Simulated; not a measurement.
# S4CdAl2, r2SCAN: a self-consistent calculation at fixed positions

Program: an electronic-structure code (development build), plane waves with its own PAW datasets. The cell is strained, with displaced atoms. It was generated, and needn't be a real material.

## Input

Lengths are in Å, energies in eV and positions fractional. Keys for the starting density, mixing and convergence are left out.

```yaml
crystal:
  lattice:
    - [-0.099306, 5.507636, 0.116985]
    - [5.476809, -0.099306, 0.085874]
    - [2.609113, 2.595674, -5.120748]
  atoms:
    - { symbol: S, position: [0.364196, 0.378132, 0.748678] }
    - { symbol: S, position: [0.627148, 0.105875, 0.257019] }
    - { symbol: S, position: [0.9035, 0.880021, 0.743195] }
    - { symbol: S, position: [0.127979, 0.634482, 0.263782] }
    - { symbol: Cd, position: [0.501193, 0.496151, 0.00078] }
    - { symbol: Al, position: [0.754643, 0.257731, 0.494493] }
    - { symbol: Al, position: [0.00389, 0.995673, 0.005536] }
kpoints:
  mp_grid: { grid: [4, 4, 4], shift: [0.0, 0.0, 0.0] }
magnetization:
  spin_polarized: false
scf:
  occupations: { method: fermi_dirac, width: 0.0111 }
  lower_state_search: "off"
hamiltonian:
  pseudopotentials: { kind: paw }
  xc: r2scan
basis:
  ecutwfc: 500
```

## Result

- Free energy: -12979.5403 eV per cell, -1854.2200 eV per atom (its zero depends on the PAW datasets)
- Energy extrapolated to zero smearing: -12979.5403 eV per cell
- Valence electrons: 50
- k-points at the start of the run: 36
- Spin: not polarised

Electrons near each atom are the smooth valence density's integral over a sphere (radii in Å: S 1.32, Cd 1.40, Al 1.40). The spheres may overlap, only waves up to 11 Å⁻¹ are summed, and the values aren't ionic charges.

| Atom | Electrons |
|---|---|
| S 1 | 5.49 |
| S 2 | 5.47 |
| S 3 | 5.44 |
| S 4 | 5.43 |
| Cd 5 | 19.00 |
| Al 6 | 2.09 |
| Al 7 | 2.29 |

Long-wave Fourier components of the smooth valence density, as its integral over the cell times exp(-iG·r), in electrons:

| h k l | d, Å | Re | Im |
|---|---|---|---|
| 0 0 1 | 5.217 | 16.3 | -0.15 |
| 1 0 0 | 4.955 | -14.6 | 0.67 |
| 0 1 0 | 4.911 | -14.9 | -1.22 |
| 0 1 1 | 4.783 | -14.7 | 0.25 |
| 1 0 1 | 4.782 | -14.7 | -0.42 |
| 1 -1 0 | 3.954 | 15.5 | -0.44 |
| 1 1 1 | 3.809 | 15.2 | 0.24 |
| 1 -1 -1 | 3.163 | 14.8 | -12.0 |
| 1 1 0 | 3.156 | 15.3 | 11.8 |
| 1 -1 1 | 3.139 | 15.6 | 11.0 |
| 1 1 2 | 3.003 | 13.5 | -10.5 |
| 1 0 -1 | 2.998 | -13.7 | -0.63 |
| 0 1 -1 | 2.979 | -13.3 | 0.03 |
| 0 1 2 | 2.893 | -13.2 | -0.87 |

This state isn't known to be the ground state.
